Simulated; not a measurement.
# Se8Mg2Sc4, a composed functional: a self-consistent calculation at fixed positions

Program: an electronic-structure code (development build), plane waves with its own PAW datasets. The cell is a known structure type with other elements put in, then strained and with its atoms displaced. It was generated, and needn't be a real material.

## Input

Lengths are in Å, energies in eV and positions fractional. Keys for the starting density, mixing and convergence are left out.

```yaml
crystal:
  lattice:
    - [-0.016191, 5.659754, 5.659994]
    - [5.672696, -0.044352, 5.688155]
    - [5.632618, 5.647838, -0.004275]
  atoms:
    - { symbol: Se, position: [0.368501, 0.390846, 0.385419] }
    - { symbol: Se, position: [0.394439, 0.830273, 0.92631] }
    - { symbol: Se, position: [0.395658, 0.361821, 0.870749] }
    - { symbol: Se, position: [0.844744, 0.388988, 0.885141] }
    - { symbol: Se, position: [0.824779, 0.422436, 0.376515] }
    - { symbol: Se, position: [0.891548, 0.843937, 0.863702] }
    - { symbol: Se, position: [0.38902, 0.853297, 0.381621] }
    - { symbol: Se, position: [0.877588, 0.833284, 0.407168] }
    - { symbol: Mg, position: [0.993059, 0.98986, 0.00439] }
    - { symbol: Mg, position: [0.25613, 0.242144, 0.272018] }
    - { symbol: Sc, position: [0.615976, 0.634717, 0.613432] }
    - { symbol: Sc, position: [0.107994, 0.638581, 0.601608] }
    - { symbol: Sc, position: [0.588445, 0.648864, 0.140321] }
    - { symbol: Sc, position: [0.621341, 0.138067, 0.62052] }
kpoints:
  mp_grid: { grid: [3, 3, 3], shift: [0.0, 0.0, 0.5] }
magnetization:
  spin_polarized: false
scf:
  occupations: { method: fermi_dirac, width: 0.1418 }
  lower_state_search: "off"
hamiltonian:
  pseudopotentials: { kind: paw }
  xc:
    exchange: { pbe: { weight: 1.0, kappa: 0.776, mu: 0.1551 } }
    correlation: lyp
basis:
  ecutwfc: 420
```

## Result

- Free energy: -55803.0826 eV per cell, -3985.9345 eV per atom (its zero depends on the PAW datasets)
- Energy extrapolated to zero smearing: -55803.0754 eV per cell
- Valence electrons: 192
- k-points at the start of the run: 14
- Spin: not polarised

Electrons near each atom are the smooth valence density's integral over a sphere (radii in Å: Se 1.40, Mg 1.40, Sc 1.40). The spheres may overlap, only waves up to 11 Å⁻¹ are summed, and the values aren't ionic charges.

| Atom | Electrons |
|---|---|
| Se 1 | 15.19 |
| Se 2 | 15.19 |
| Se 3 | 15.04 |
| Se 4 | 15.04 |
| Se 5 | 15.14 |
| Se 6 | 15.11 |
| Se 7 | 15.20 |
| Se 8 | 15.22 |
| Mg 9 | 8.93 |
| Mg 10 | 8.94 |
| Sc 11 | 9.55 |
| Sc 12 | 9.55 |
| Sc 13 | 9.72 |
| Sc 14 | 9.33 |

Long-wave Fourier components of the smooth valence density, as its integral over the cell times exp(-iG·r), in electrons:

| h k l | d, Å | Re | Im |
|---|---|---|---|
| 0 1 0 | 6.592 | -16.2 | 18.9 |
| 1 0 0 | 6.548 | -13.4 | 9.80 |
| 0 0 1 | 6.530 | -8.31 | 1.97 |
| 1 1 1 | 6.523 | -6.67 | -7.60 |
| 1 1 0 | 5.676 | 2.38 | 0.51 |
| 1 0 1 | 5.676 | -7.26 | 3.68 |
| 0 1 1 | 5.660 | 8.53 | -0.28 |
| 1 -1 0 | 4.028 | 18.0 | -10.7 |
| 0 1 -1 | 4.025 | 14.0 | -3.02 |
| 1 2 1 | 4.016 | 15.5 | 0.35 |
| 2 1 1 | 4.002 | 16.3 | -1.70 |
| 1 0 -1 | 4.000 | 16.5 | -6.33 |
| 1 1 2 | 3.988 | 14.2 | -4.92 |
| 1 -1 1 | 3.438 | 12.9 | -6.91 |

This state isn't known to be the ground state.
